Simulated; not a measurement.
# CaSnB2O6, PBE: a self-consistent calculation at fixed positions

Program: an electronic-structure code (development build), plane waves with its own PAW datasets. The cell matches entry 9009324 of the Crystallography Open Database, at 0.992 times its volume per atom.

## Input

Lengths are in Å, energies in eV and positions fractional. Keys for the starting density, mixing and convergence are left out.

```yaml
crystal:
  lattice:
    - [2.422269, 4.195491, 0.0]
    - [-2.422269, 4.195491, 0.0]
    - [-2.422269, 1.398494, 5.345147]
  atoms:
    - { symbol: Ca, position: [0.0, 0.0, 0.0] }
    - { symbol: Sn, position: [0.5, 0.0, 0.5] }
    - { symbol: B, position: [0.2395, 0.521, 0.7185] }
    - { symbol: B, position: [0.7605, 0.479, 0.2815] }
    - { symbol: O, position: [0.508, 0.219, 0.7251] }
    - { symbol: O, position: [0.273, 0.7829, 0.7251] }
    - { symbol: O, position: [0.9441, 0.5479, 0.7251] }
    - { symbol: O, position: [0.492, 0.781, 0.2749] }
    - { symbol: O, position: [0.727, 0.2171, 0.2749] }
    - { symbol: O, position: [0.0559, 0.4521, 0.2749] }
kpoints:
  mp_grid: { grid: [5, 5, 4], shift: [0.0, 0.0, 0.0] }
magnetization:
  spin_polarized: false
scf:
  occupations: { method: cold, width: 0.147 }
  lower_state_search: "off"
hamiltonian:
  pseudopotentials: { kind: paw }
  xc: pbe
basis:
  ecutwfc: 420
```

## Result

- Free energy: -11566.6044 eV per cell, -1156.6604 eV per atom (its zero depends on the PAW datasets)
- Energy extrapolated to zero smearing: -11566.6044 eV per cell
- Valence electrons: 66
- k-points at the start of the run: 51
- Spin: not polarised

Electrons near each atom are the smooth valence density's integral over a sphere (radii in Å: Ca 1.40, Sn 1.40, B 1.15, O 0.95). The spheres may overlap, only waves up to 11 Å⁻¹ are summed, and the values aren't ionic charges.

| Atom | Electrons |
|---|---|
| Ca 1 | 8.54 |
| Sn 2 | 12.79 |
| B 3 | 5.38 |
| B 4 | 5.38 |
| O 5 | 5.92 |
| O 6 | 5.92 |
| O 7 | 5.92 |
| O 8 | 5.92 |
| O 9 | 5.92 |
| O 10 | 5.92 |

Long-wave Fourier components of the smooth valence density, as its integral over the cell times exp(-iG·r), in electrons:

| h k l | d, Å | Re | Im |
|---|---|---|---|
| 0 0 1 | 5.345 | -9.35 | 0.00 |
| 1 0 0 | 4.059 | -4.79 | 0.00 |
| 0 1 1 | 4.059 | -4.79 | 0.00 |
| 1 1 0 | 4.059 | -4.79 | 0.00 |
| 0 1 0 | 3.717 | 7.26 | 0.00 |
| 1 0 -1 | 3.717 | 7.26 | 0.00 |
| 1 1 1 | 3.717 | 7.26 | 0.00 |
| 1 0 1 | 2.898 | 20.9 | 0.00 |
| 0 1 2 | 2.898 | 20.9 | 0.00 |
| 1 1 -1 | 2.898 | 20.9 | 0.00 |
| 0 0 2 | 2.673 | -13.4 | 0.00 |
| 0 1 -1 | 2.548 | 1.49 | 0.00 |
| 1 0 -2 | 2.548 | 1.49 | 0.00 |
| 1 1 2 | 2.548 | 1.49 | 0.00 |

This state isn't known to be the ground state.
